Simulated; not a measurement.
# MgB2, a composed functional: a self-consistent calculation at fixed positions

Program: an electronic-structure code (development build), plane waves with its own PAW datasets. The cell is strained, with displaced atoms. It was generated, and needn't be a real material.

## Input

Lengths are in Å, energies in eV and positions fractional. Keys for the starting density, mixing and convergence are left out.

```yaml
crystal:
  lattice:
    - [1.650399, 2.657842, -0.048033]
    - [-1.517063, 2.58086, -0.01772]
    - [-0.034564, -0.043287, 3.627855]
  atoms:
    - { symbol: Mg, position: [0.983209, 0.971529, 0.990885] }
    - { symbol: B, position: [0.379843, 0.282822, 0.515189] }
    - { symbol: B, position: [0.641274, 0.67743, 0.517777] }
kpoints:
  mp_grid: { grid: [5, 5, 3], shift: [0, 0, 0] }
magnetization:
  spin_polarized: false
scf:
  occupations: { method: fermi_dirac, width: 0.0181 }
hamiltonian:
  pseudopotentials: { kind: paw }
  xc: { preset: r2scan0, exx: 0.368 }
basis:
  ecutwfc: 500
```

## Result

The hybrid ran on the mesh above. Its free energy and density were then corrected to a 6×7×5 mesh, by adding the change that an r2SCAN run showed between the two meshes.

- Free energy: -2239.2618 eV per cell, -746.4206 eV per atom (its zero depends on the PAW datasets)
- Valence electrons: 16
- k-points at the start of the run: 38
- Spin: not polarised

Electrons near each atom are the smooth valence density's integral over a sphere (radii in Å: Mg 1.40, B 1.15). The spheres may overlap, only waves up to 11 Å⁻¹ are summed, and the values aren't ionic charges.

| Atom | Electrons |
|---|---|
| Mg 1 | 9.21 |
| B 2 | 3.23 |
| B 3 | 3.25 |

Long-wave Fourier components of the smooth valence density, as its integral over the cell times exp(-iG·r), in electrons:

| h k l | d, Å | Re | Im |
|---|---|---|---|
| 0 0 1 | 3.627 | 3.97 | 0.85 |
| 1 0 0 | 2.769 | 5.02 | 0.85 |
| 0 1 0 | 2.650 | 5.93 | 1.11 |
| 1 1 0 | 2.616 | 5.37 | 1.82 |
| 1 0 -1 | 2.232 | 7.21 | 0.33 |
| 1 0 1 | 2.171 | 6.91 | 0.81 |
| 1 1 -1 | 2.146 | 6.44 | 1.45 |
| 0 1 1 | 2.143 | 6.19 | 1.41 |
| 0 1 -1 | 2.136 | 6.31 | 0.81 |
| 1 1 1 | 2.098 | 6.14 | 1.95 |
| 0 0 2 | 1.813 | 5.99 | 0.46 |
| 1 -1 0 | 1.582 | 4.85 | -0.36 |
| 2 1 0 | 1.560 | 4.52 | 1.81 |
| 1 0 -2 | 1.537 | 4.49 | -0.08 |

This state isn't known to be the ground state.
